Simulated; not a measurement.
# O2Cl2Ti2, a composed functional: a self-consistent calculation at fixed positions

Program: an electronic-structure code (development build), plane waves with its own PAW datasets. The cell is strained, with displaced atoms. It was generated, and needn't be a real material.

## Input

Lengths are in Å, energies in eV and positions fractional. Keys for the starting density, mixing and convergence are left out.

```yaml
crystal:
  lattice:
    - [3.688905, -0.074068, 0.113566]
    - [-0.065754, 3.459052, -0.034769]
    - [0.241321, -0.083224, 7.910069]
  atoms:
    - { symbol: O, position: [0.720167, 0.751826, 0.950933] }
    - { symbol: O, position: [0.269387, 0.25626, 0.075375] }
    - { symbol: Cl, position: [0.26748, 0.248639, 0.666137] }
    - { symbol: Cl, position: [0.731042, 0.756335, 0.324315] }
    - { symbol: Ti, position: [0.205492, 0.772405, 0.860893] }
    - { symbol: Ti, position: [0.712934, 0.296172, 0.140644] }
kpoints:
  mp_grid: { grid: [3, 3, 1], shift: [0, 0, 0] }
magnetization:
  spin_polarized: false
scf:
  occupations: { method: fermi_dirac }
hamiltonian:
  pseudopotentials: { kind: paw }
  xc: { preset: r2scan0, exx: 0.154 }
total_charge: -1
basis:
  ecutwfc: 500
```

## Result

The hybrid ran on the mesh above. Its free energy and density were then corrected to a 5×5×3 mesh, by adding the change that an r2SCAN run showed between the two meshes.

- Free energy: -8309.8667 eV per cell, -1384.9778 eV per atom (its zero depends on the PAW datasets)
- Valence electrons: 51
- k-points at the start of the run: 5
- Spin: not polarised

Electrons near each atom are the smooth valence density's integral over a sphere (radii in Å: O 0.95, Cl 1.28, Ti 1.40). The spheres may overlap, only waves up to 11 Å⁻¹ are summed, and the values aren't ionic charges.

| Atom | Electrons |
|---|---|
| O 1 | 5.83 |
| O 2 | 5.86 |
| Cl 3 | 6.44 |
| Cl 4 | 6.51 |
| Ti 5 | 11.44 |
| Ti 6 | 11.95 |

Long-wave Fourier components of the smooth valence density, as its integral over the cell times exp(-iG·r), in electrons:

| h k l | d, Å | Re | Im |
|---|---|---|---|
| 0 0 1 | 7.898 | 18.6 | -1.13 |
| 0 0 2 | 3.949 | -1.17 | -1.47 |
| 1 0 0 | 3.682 | -2.20 | 0.00 |
| 0 1 0 | 3.457 | -1.12 | 0.26 |
| 1 0 1 | 3.417 | 14.9 | 3.71 |
| 1 0 -1 | 3.262 | -15.6 | -2.70 |
| 0 1 -1 | 3.189 | 7.36 | -1.81 |
| 0 1 1 | 3.145 | -9.10 | 3.18 |
| 1 0 2 | 2.778 | 1.30 | 3.94 |
| 0 0 3 | 2.633 | -2.59 | -0.07 |
| 0 1 -2 | 2.626 | 22.9 | -2.17 |
| 1 0 -2 | 2.615 | -2.63 | -2.69 |
| 0 1 2 | 2.577 | -22.3 | 3.62 |
| 1 -1 0 | 2.569 | 2.00 | -5.38 |

This state isn't known to be the ground state.
